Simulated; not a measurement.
# Hf2Ge4, a composed functional: a self-consistent calculation at fixed positions

Program: an electronic-structure code (development build), plane waves with its own PAW datasets. The cell is strained, with displaced atoms. It was generated, and needn't be a real material.

## Input

Lengths are in Å, energies in eV and positions fractional. Keys for the starting density, mixing and convergence are left out.

```yaml
crystal:
  lattice:
    - [3.853897, -0.039588, -0.003851]
    - [2.004788, -7.71169, -0.05058]
    - [0.003815, -0.024514, -3.872339]
  atoms:
    - { symbol: Hf, position: [0.125446, 0.797173, 0.73557] }
    - { symbol: Hf, position: [0.943812, 0.201431, 0.24927] }
    - { symbol: Ge, position: [0.759135, 0.495753, 0.721013] }
    - { symbol: Ge, position: [0.223413, 0.514091, 0.252261] }
    - { symbol: Ge, position: [0.456187, 0.109724, 0.725987] }
    - { symbol: Ge, position: [0.529619, 0.880888, 0.24772] }
kpoints:
  mp_grid: { grid: [5, 3, 5], shift: [0.0, 0.5, 0.5] }
magnetization:
  spin_polarized: false
scf:
  occupations: { method: gaussian, width: 0.1947 }
  lower_state_search: "off"
hamiltonian:
  pseudopotentials: { kind: paw }
  xc: { exchange: r2scan, correlation: pbe }
basis:
  ecutwfc: 500
```

## Result

- Free energy: -48673.2739 eV per cell, -8112.2123 eV per atom (its zero depends on the PAW datasets)
- Energy extrapolated to zero smearing: -48673.2553 eV per cell
- Valence electrons: 108
- k-points at the start of the run: 38
- Spin: not polarised

Electrons near each atom are the smooth valence density's integral over a sphere (radii in Å: Hf 1.40, Ge 1.40). The spheres may overlap, only waves up to 11 Å⁻¹ are summed, and the values aren't ionic charges.

| Atom | Electrons |
|---|---|
| Hf 1 | 23.93 |
| Hf 2 | 23.87 |
| Ge 3 | 12.99 |
| Ge 4 | 12.99 |
| Ge 5 | 13.21 |
| Ge 6 | 13.21 |

Long-wave Fourier components of the smooth valence density, as its integral over the cell times exp(-iG·r), in electrons:

| h k l | d, Å | Re | Im |
|---|---|---|---|
| 0 1 0 | 7.690 | 7.85 | 1.45 |
| 0 0 1 | 3.872 | -5.40 | -0.36 |
| 0 2 0 | 3.845 | -8.35 | -1.46 |
| 1 1 0 | 3.756 | 9.18 | -7.86 |
| 1 0 0 | 3.720 | 13.6 | -8.01 |
| 0 1 1 | 3.476 | -20.7 | -0.31 |
| 0 1 -1 | 3.441 | 21.5 | -0.82 |
| 1 2 0 | 3.111 | -20.5 | 2.17 |
| 1 -1 0 | 3.051 | -23.7 | 1.60 |
| 0 2 1 | 2.746 | -3.20 | 1.49 |
| 0 2 -1 | 2.711 | 1.40 | -0.35 |
| 1 1 1 | 2.703 | -10.7 | 4.43 |
| 1 1 -1 | 2.689 | 10.6 | -4.07 |
| 1 0 -1 | 2.684 | -2.99 | 4.44 |

This state isn't known to be the ground state.
